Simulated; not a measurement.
# La2Co2AlC, r2SCAN +U: a self-consistent calculation at fixed positions

Program: an electronic-structure code (development build), plane waves with its own PAW datasets. The cell is strained, with displaced atoms. It was generated, and needn't be a real material.

## Input

Lengths are in Å, energies in eV and positions fractional. Keys for the starting density, mixing and convergence are left out.

```yaml
crystal:
  lattice:
    - [-2.025062, 3.082347, 4.593417]
    - [4.174897, 0.077102, 0.005555]
    - [2.137766, 3.105104, -4.556856]
  atoms:
    - { symbol: La, position: [0.192826, 0.769429, 0.799634] }
    - { symbol: La, position: [0.816499, 0.314551, 0.173505] }
    - { symbol: Co, position: [0.30232, 0.036818, 0.270839] }
    - { symbol: Co, position: [0.673188, 0.026308, 0.670227] }
    - { symbol: Al, position: [0.558864, 0.503278, 0.53611] }
    - { symbol: C, position: [0.033164, 0.975137, 0.025554] }
kpoints:
  mp_grid: { grid: [4, 5, 4], shift: [0.0, 0.5, 0.0] }
magnetization:
  spin_polarized: false
scf:
  occupations: { method: fermi_dirac }
  lower_state_search: "off"
hamiltonian:
  pseudopotentials: { kind: paw }
  xc: r2scan
  hubbard:
    projectors: all-electron-ortho-atomic
    sites: [{ species: Co, l: d, u_eff: 2.32 }]
basis:
  ecutwfc: 500
```

## Result

- Free energy: -23580.9253 eV per cell, -3930.1542 eV per atom (its zero depends on the PAW datasets)
- Energy extrapolated to zero smearing: -23580.8551 eV per cell
- Valence electrons: 63
- k-points at the start of the run: 42
- Spin: not polarised

Electrons near each atom are the smooth valence density's integral over a sphere (radii in Å: La 1.40, Co 1.39, Al 1.40, C 1.06). The spheres may overlap, only waves up to 11 Å⁻¹ are summed, and the values aren't ionic charges.

| Atom | Electrons |
|---|---|
| La 1 | 8.26 |
| La 2 | 8.22 |
| Co 3 | 17.47 |
| Co 4 | 17.01 |
| Al 5 | 2.54 |
| C 6 | 4.04 |

Eigenvalues of the Hubbard occupation matrices (for one spin):

- Co 3 3d: 0.65 0.71 0.79 0.89 0.90
- Co 4 3d: 0.73 0.77 0.80 0.84 0.89

Long-wave Fourier components of the smooth valence density, as its integral over the cell times exp(-iG·r), in electrons:

| h k l | d, Å | Re | Im |
|---|---|---|---|
| 1 0 0 | 5.153 | -4.78 | -1.09 |
| 0 0 1 | 5.097 | -2.01 | -1.35 |
| 1 0 -1 | 4.578 | 24.9 | -2.51 |
| 0 1 0 | 3.800 | 27.8 | -4.68 |
| 1 -1 -1 | 3.794 | 23.1 | 1.10 |
| 0 1 1 | 3.519 | -15.4 | 1.67 |
| 1 -1 0 | 3.402 | -15.4 | -6.18 |
| 1 0 1 | 3.092 | -7.49 | -5.94 |
| 1 1 0 | 2.802 | -1.87 | -0.68 |
| 1 -1 -2 | 2.779 | -0.14 | 0.72 |
| 2 0 -1 | 2.750 | -15.8 | 0.80 |
| 2 -1 -1 | 2.736 | -4.92 | -2.44 |
| 0 1 -1 | 2.724 | 1.48 | 1.27 |
| 1 0 -2 | 2.724 | -9.38 | 2.99 |

This state isn't known to be the ground state.
